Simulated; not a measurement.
# S2Na3, a composed functional: a self-consistent calculation at fixed positions

Program: an electronic-structure code (development build), plane waves with its own PAW datasets. The cell is a crystal's, with a point defect. It was generated, and needn't be a real material.

## Input

Lengths are in Å, energies in eV and positions fractional. Keys for the starting density, mixing and convergence are left out.

```yaml
crystal:
  lattice:
    - [-3.319765, 6.285067, 3.254301]
    - [3.349091, -0.036294, 3.356215]
    - [3.26344, 3.089692, 0.049357]
  atoms:
    - { symbol: S, position: [0.994575, 0.026393, 0.972923] }
    - { symbol: S, position: [0.492118, 0.449042, 0.042671] }
    - { symbol: Na, position: [0.112318, 0.352152, 0.246759] }
    - { symbol: Na, position: [0.370525, 0.162274, 0.711445] }
    - { symbol: Na, position: [0.857322, 0.611061, 0.770271] }
kpoints:
  mp_grid: { grid: [1, 3, 3], shift: [0, 0, 0] }
magnetization:
  spin_polarized: false
scf:
  occupations: { method: fermi_dirac }
hamiltonian:
  pseudopotentials: { kind: paw }
  xc:
    exchange: pbe
    correlation: pbe
    exx: { coeff: 0.424, omega: 0.26 }
basis:
  ecutwfc: 420
```

## Result

The hybrid ran on the mesh above. Its free energy and density were then corrected to a 3×5×5 mesh, by adding the change that a PBE run showed between the two meshes.

- Free energy: -6268.8015 eV per cell, -1253.7603 eV per atom (its zero depends on the PAW datasets)
- Valence electrons: 39
- k-points at the start of the run: 5
- Spin: not polarised

Electrons near each atom are the smooth valence density's integral over a sphere (radii in Å: S 1.32, Na 1.40). The spheres may overlap, only waves up to 11 Å⁻¹ are summed, and the values aren't ionic charges.

| Atom | Electrons |
|---|---|
| S 1 | 5.28 |
| S 2 | 5.13 |
| Na 3 | 8.34 |
| Na 4 | 8.36 |
| Na 5 | 8.28 |

Long-wave Fourier components of the smooth valence density, as its integral over the cell times exp(-iG·r), in electrons:

| h k l | d, Å | Re | Im |
|---|---|---|---|
| 1 0 0 | 7.463 | 5.89 | -5.01 |
| 0 1 0 | 4.005 | -6.01 | -9.36 |
| 0 1 1 | 3.965 | -6.01 | 4.31 |
| 1 -1 0 | 3.806 | 9.99 | -7.24 |
| 1 0 1 | 3.773 | -3.22 | -2.36 |
| 1 1 1 | 3.748 | 6.31 | -6.86 |
| 2 0 0 | 3.732 | 6.44 | 7.65 |
| 0 0 1 | 3.677 | 6.34 | 6.53 |
| 1 1 0 | 3.305 | -14.3 | -0.78 |
| 1 -1 -1 | 3.297 | -14.5 | -0.51 |
| 2 0 1 | 3.125 | -14.3 | -3.65 |
| 2 -1 0 | 2.993 | 4.00 | 5.06 |
| 1 0 -1 | 2.967 | 6.72 | 5.87 |
| 2 1 1 | 2.954 | 3.61 | 6.28 |

This state isn't known to be the ground state.
